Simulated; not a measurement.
# PtCoF6, r2SCAN: a self-consistent calculation at fixed positions

Program: an electronic-structure code (development build), plane waves with its own PAW datasets. The cell is strained, with displaced atoms. It was generated, and needn't be a real material.

## Input

Lengths are in Å, energies in eV and positions fractional. Keys for the starting density, mixing and convergence are left out.

```yaml
crystal:
  lattice:
    - [4.942105, 0.002555, -0.014414]
    - [-2.46884, 4.211927, -0.001918]
    - [-0.014746, -2.8185, 4.542879]
  atoms:
    - { symbol: Pt, position: [0.005027, 0.012378, 0.001507] }
    - { symbol: Co, position: [0.500315, 0.004525, 0.486344] }
    - { symbol: F, position: [0.256244, 0.902496, 0.777542] }
    - { symbol: F, position: [0.848645, 0.108342, 0.775083] }
    - { symbol: F, position: [0.620897, 0.494887, 0.740765] }
    - { symbol: F, position: [0.781134, 0.143062, 0.248887] }
    - { symbol: F, position: [0.109509, 0.890922, 0.239411] }
    - { symbol: F, position: [0.350901, 0.478222, 0.248109] }
kpoints:
  mp_grid: { grid: [5, 5, 4], shift: [0.5, 0.5, 0.0] }
magnetization:
  spin_polarized: true
scf:
  occupations: { method: fermi_dirac, width: 0.0282 }
hamiltonian:
  pseudopotentials: { kind: paw }
  xc: r2scan
basis:
  ecutwfc: 500
```

## Result

- Free energy: -22522.2351 eV per cell, -2815.2794 eV per atom (its zero depends on the PAW datasets)
- Energy extrapolated to zero smearing: -22522.2351 eV per cell
- Valence electrons: 77
- k-points at the start of the run: 51
- Spin: collinear
- Total spin moment of the cell: about 3.0 μB

Electrons near each atom are the smooth valence density's integral over a sphere (radii in Å: Pt 1.40, Co 1.39, F 0.96). The spheres may overlap, only waves up to 11 Å⁻¹ are summed, and the values aren't ionic charges. The spin moments are the program's own, from other spheres that don't overlap.

| Atom | Electrons | Spin moment, μB |
|---|---|---|
| Pt 1 | 18.89 | 0.03 |
| Co 2 | 16.76 | 2.52 |
| F 3 | 6.84 | 0.03 |
| F 4 | 6.91 | 0.03 |
| F 5 | 6.80 | 0.05 |
| F 6 | 6.86 | 0.03 |
| F 7 | 6.88 | 0.04 |
| F 8 | 6.89 | 0.03 |

Long-wave Fourier components of the smooth valence density, as the integral over the cell of the density times exp(-iG·r), in electrons:

| h k l | d, Å | Re | Im |
|---|---|---|---|
| 0 0 1 | 4.537 | 1.72 | -1.48 |
| 1 -1 0 | 4.070 | 0.85 | 0.15 |
| 1 0 0 | 4.061 | 0.32 | -0.09 |
| 0 1 -1 | 4.030 | 2.63 | -0.10 |
| 1 0 -1 | 3.626 | 32.2 | 1.14 |
| 1 -1 1 | 3.607 | 30.5 | 0.80 |
| 0 1 0 | 3.575 | 31.2 | -3.53 |
| 1 -1 -1 | 2.663 | 15.3 | 0.89 |
| 0 1 -2 | 2.653 | 15.8 | -3.75 |
| 1 0 1 | 2.651 | 17.0 | -2.91 |
| 2 -1 0 | 2.471 | 6.23 | -0.49 |
| 1 1 -1 | 2.443 | 8.61 | -1.77 |
| 1 -2 1 | 2.441 | 5.25 | 2.18 |
| 1 0 -2 | 2.302 | -3.71 | 0.74 |

This state isn't known to be the ground state.
